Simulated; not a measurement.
# Bi2CaC2O8, r2SCAN: a self-consistent calculation at fixed positions

Program: an electronic-structure code (development build), plane waves with its own PAW datasets. The cell is strained, with displaced atoms. It was generated, and needn't be a real material.

## Input

Lengths are in Å, energies in eV and positions fractional. Keys for the starting density, mixing and convergence are left out.

```yaml
crystal:
  lattice:
    - [-0.005861, 3.761344, 0.003881]
    - [3.774564, -0.005859, -0.007169]
    - [1.904993, 1.866572, -10.856633]
  atoms:
    - { symbol: Bi, position: [0.686117, 0.696655, 0.616234] }
    - { symbol: Bi, position: [0.307553, 0.309415, 0.382346] }
    - { symbol: Ca, position: [0.503544, 0.497063, 0.999833] }
    - { symbol: C, position: [0.902117, 0.912641, 0.177313] }
    - { symbol: C, position: [0.091267, 0.094853, 0.820644] }
    - { symbol: O, position: [0.253768, 0.750034, 0.490572] }
    - { symbol: O, position: [0.744772, 0.238799, 0.509848] }
    - { symbol: O, position: [0.640038, 0.949464, 0.122475] }
    - { symbol: O, position: [0.234831, 0.939984, 0.124657] }
    - { symbol: O, position: [0.361122, 0.064929, 0.874196] }
    - { symbol: O, position: [0.770067, 0.049592, 0.875732] }
    - { symbol: O, position: [0.84999, 0.849871, 0.30122] }
    - { symbol: O, position: [0.154215, 0.14658, 0.701395] }
kpoints:
  mp_grid: { grid: [5, 5, 2], shift: [0.5, 0.5, 0.0] }
magnetization:
  spin_polarized: false
scf:
  occupations: { method: fermi_dirac }
  lower_state_search: "off"
hamiltonian:
  pseudopotentials: { kind: paw }
  xc: r2scan
total_charge: -2
basis:
  ecutwfc: 500
```

## Result

- Free energy: -31660.4168 eV per cell, -2435.4167 eV per atom (its zero depends on the PAW datasets)
- Energy extrapolated to zero smearing: -31660.3359 eV per cell
- Valence electrons: 98
- k-points at the start of the run: 26
- Spin: not polarised

Electrons near each atom are the smooth valence density's integral over a sphere (radii in Å: Bi 1.40, Ca 1.40, C 1.06, O 0.95). The spheres may overlap, only waves up to 11 Å⁻¹ are summed, and the values aren't ionic charges.

| Atom | Electrons |
|---|---|
| Bi 1 | 12.89 |
| Bi 2 | 12.88 |
| Ca 3 | 8.66 |
| C 4 | 6.03 |
| C 5 | 6.26 |
| O 6 | 5.79 |
| O 7 | 5.79 |
| O 8 | 6.27 |
| O 9 | 6.20 |
| O 10 | 6.23 |
| O 11 | 6.23 |
| O 12 | 5.93 |
| O 13 | 6.00 |

Long-wave Fourier components of the smooth valence density, as its integral over the cell times exp(-iG·r), in electrons:

| h k l | d, Å | Re | Im |
|---|---|---|---|
| 0 0 1 | 10.855 | -6.89 | 0.06 |
| 0 0 2 | 5.428 | 8.70 | 0.12 |
| 0 1 1 | 3.721 | 14.8 | -0.09 |
| 0 1 0 | 3.716 | 16.0 | -0.15 |
| 1 0 0 | 3.707 | -9.11 | 0.00 |
| 1 0 1 | 3.705 | -8.34 | 0.05 |
| 0 0 3 | 3.618 | -2.55 | -0.26 |
| 0 1 2 | 3.352 | 6.07 | -0.21 |
| 0 1 -1 | 3.341 | 7.00 | -0.76 |
| 1 0 -1 | 3.340 | -1.32 | 0.46 |
| 1 0 2 | 3.335 | -1.28 | 1.09 |
| 0 1 3 | 2.854 | -29.0 | -0.04 |
| 1 0 -2 | 2.846 | -22.5 | 0.03 |
| 0 1 -2 | 2.843 | -27.9 | 0.56 |

This state isn't known to be the ground state.
